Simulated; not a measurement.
# AlF6, r2SCAN: a self-consistent calculation at fixed positions

Program: an electronic-structure code (development build), plane waves with its own PAW datasets. The system is an isolated atom, molecule or cluster in a periodic box.

## Input

Lengths are in Å, energies in eV and positions fractional. Keys for the starting density, mixing and convergence are left out.

```yaml
crystal:
  lattice:
    - [14.378283, 0.0, 0.0]
    - [0.0, 14.378283, 0.0]
    - [0.0, 0.0, 14.378283]
  atoms:
    - { symbol: Al, position: [0.5, 0.5, 0.5] }
    - { symbol: F, position: [0.627180421, 0.5, 0.5] }
    - { symbol: F, position: [0.5, 0.627180421, 0.5] }
    - { symbol: F, position: [0.372819579, 0.5, 0.5] }
    - { symbol: F, position: [0.5, 0.372819579, 0.5] }
    - { symbol: F, position: [0.5, 0.5, 0.627180421] }
    - { symbol: F, position: [0.5, 0.5, 0.372819579] }
kpoints:
  mp_grid: { grid: [1, 1, 1], shift: [0.0, 0.0, 0.0] }
magnetization:
  spin_polarized: false
scf:
  occupations: { method: fermi_dirac }
  lower_state_search: "off"
hamiltonian:
  pseudopotentials: { kind: paw }
  xc: r2scan
basis:
  ecutwfc: 500
```

## Result

- Free energy: -5392.2970 eV per cell, -770.3281 eV per atom (its zero depends on the PAW datasets)
- Energy extrapolated to zero smearing: -5392.0616 eV per cell
- Valence electrons: 45
- k-points at the start of the run: 1
- Spin: not polarised

Electrons near each atom are the smooth valence density's integral over a sphere (radii in Å: Al 1.40, F 0.96). The spheres may overlap, only waves up to 11 Å⁻¹ are summed, and the values aren't ionic charges.

| Atom | Electrons |
|---|---|
| Al 1 | 4.34 |
| F 2 | 6.54 |
| F 3 | 6.54 |
| F 4 | 6.54 |
| F 5 | 6.54 |
| F 6 | 6.54 |
| F 7 | 6.54 |

Long-wave Fourier components of the smooth valence density, as its integral over the cell times exp(-iG·r), in electrons:

| h k l | d, Å | Re | Im |
|---|---|---|---|
| 0 0 1 | 14.378 | -40.0 | 0.00 |
| 0 1 0 | 14.378 | -40.0 | 0.00 |
| 1 0 0 | 14.378 | -40.0 | 0.00 |
| 0 1 1 | 10.167 | 35.2 | 0.00 |
| 0 1 -1 | 10.167 | 35.2 | 0.00 |
| 1 0 1 | 10.167 | 35.2 | 0.00 |
| 1 0 -1 | 10.167 | 35.2 | 0.00 |
| 1 1 0 | 10.167 | 35.2 | 0.00 |
| 1 -1 0 | 10.167 | 35.2 | 0.00 |
| 1 1 1 | 8.301 | -30.5 | 0.00 |
| 1 1 -1 | 8.301 | -30.5 | 0.00 |
| 1 -1 1 | 8.301 | -30.5 | 0.00 |
| 1 -1 -1 | 8.301 | -30.5 | 0.00 |
| 0 0 2 | 7.189 | 28.4 | 0.00 |

This state isn't known to be the ground state.
